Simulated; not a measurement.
# PKS4Si, a composed functional: a self-consistent calculation at fixed positions

Program: an electronic-structure code (development build), plane waves with its own PAW datasets. The cell is a known structure type with other elements put in, then strained and with its atoms displaced. It was generated, and needn't be a real material.

## Input

Lengths are in Å, energies in eV and positions fractional. Keys for the starting density, mixing and convergence are left out.

```yaml
crystal:
  lattice:
    - [0.012472, 6.244745, 0.022187]
    - [6.267023, 0.012472, -0.014883]
    - [3.151308, 3.111375, -4.899005]
  atoms:
    - { symbol: P, position: [0.728059, 0.247893, 0.527031] }
    - { symbol: K, position: [0.473387, 0.494161, 0.063374] }
    - { symbol: S, position: [0.419382, 0.913037, 0.681743] }
    - { symbol: S, position: [0.084344, 0.163463, 0.267744] }
    - { symbol: S, position: [0.810148, 0.310382, 0.741866] }
    - { symbol: S, position: [0.722497, 0.596991, 0.214471] }
    - { symbol: Si, position: [0.959301, 0.921278, 0.061723] }
kpoints:
  mp_grid: { grid: [4, 4, 4], shift: [0.0, 0.0, 0.0] }
magnetization:
  spin_polarized: false
scf:
  occupations: { method: gaussian, width: 0.0256 }
  lower_state_search: "off"
hamiltonian:
  pseudopotentials: { kind: paw }
  xc: { exchange: r2scan, correlation: pbesol }
basis:
  ecutwfc: 500
```

## Result

- Free energy: -6581.9754 eV per cell, -940.2822 eV per atom (its zero depends on the PAW datasets)
- Energy extrapolated to zero smearing: -6581.9754 eV per cell
- Valence electrons: 42
- k-points at the start of the run: 36
- Spin: not polarised

Electrons near each atom are the smooth valence density's integral over a sphere (radii in Å: P 1.39, K 1.40, S 1.32, Si 1.40). The spheres may overlap, only waves up to 11 Å⁻¹ are summed, and the values aren't ionic charges.

| Atom | Electrons |
|---|---|
| P 1 | 5.04 |
| K 2 | 8.11 |
| S 3 | 5.20 |
| S 4 | 5.26 |
| S 5 | 5.57 |
| S 6 | 5.70 |
| Si 7 | 3.18 |

Long-wave Fourier components of the smooth valence density, as its integral over the cell times exp(-iG·r), in electrons:

| h k l | d, Å | Re | Im |
|---|---|---|---|
| 0 1 1 | 5.292 | -5.72 | 9.53 |
| 1 0 0 | 5.284 | -4.18 | 6.98 |
| 0 1 0 | 5.269 | -3.92 | -5.73 |
| 1 0 1 | 5.250 | -3.79 | -5.27 |
| 0 0 1 | 4.902 | 3.75 | -3.21 |
| 1 1 1 | 4.432 | 4.12 | 3.68 |
| 1 -1 0 | 4.415 | 4.08 | -0.68 |
| 1 -1 -1 | 3.294 | 10.1 | 13.5 |
| 1 1 0 | 3.291 | 7.54 | -8.47 |
| 1 1 2 | 3.285 | 4.87 | 7.31 |
| 1 -1 1 | 3.267 | 9.02 | -13.2 |
| 0 2 1 | 3.134 | -1.71 | -3.31 |
| 2 0 1 | 3.122 | -0.49 | -0.54 |
| 1 0 -1 | 2.904 | -2.43 | 0.30 |

This state isn't known to be the ground state.
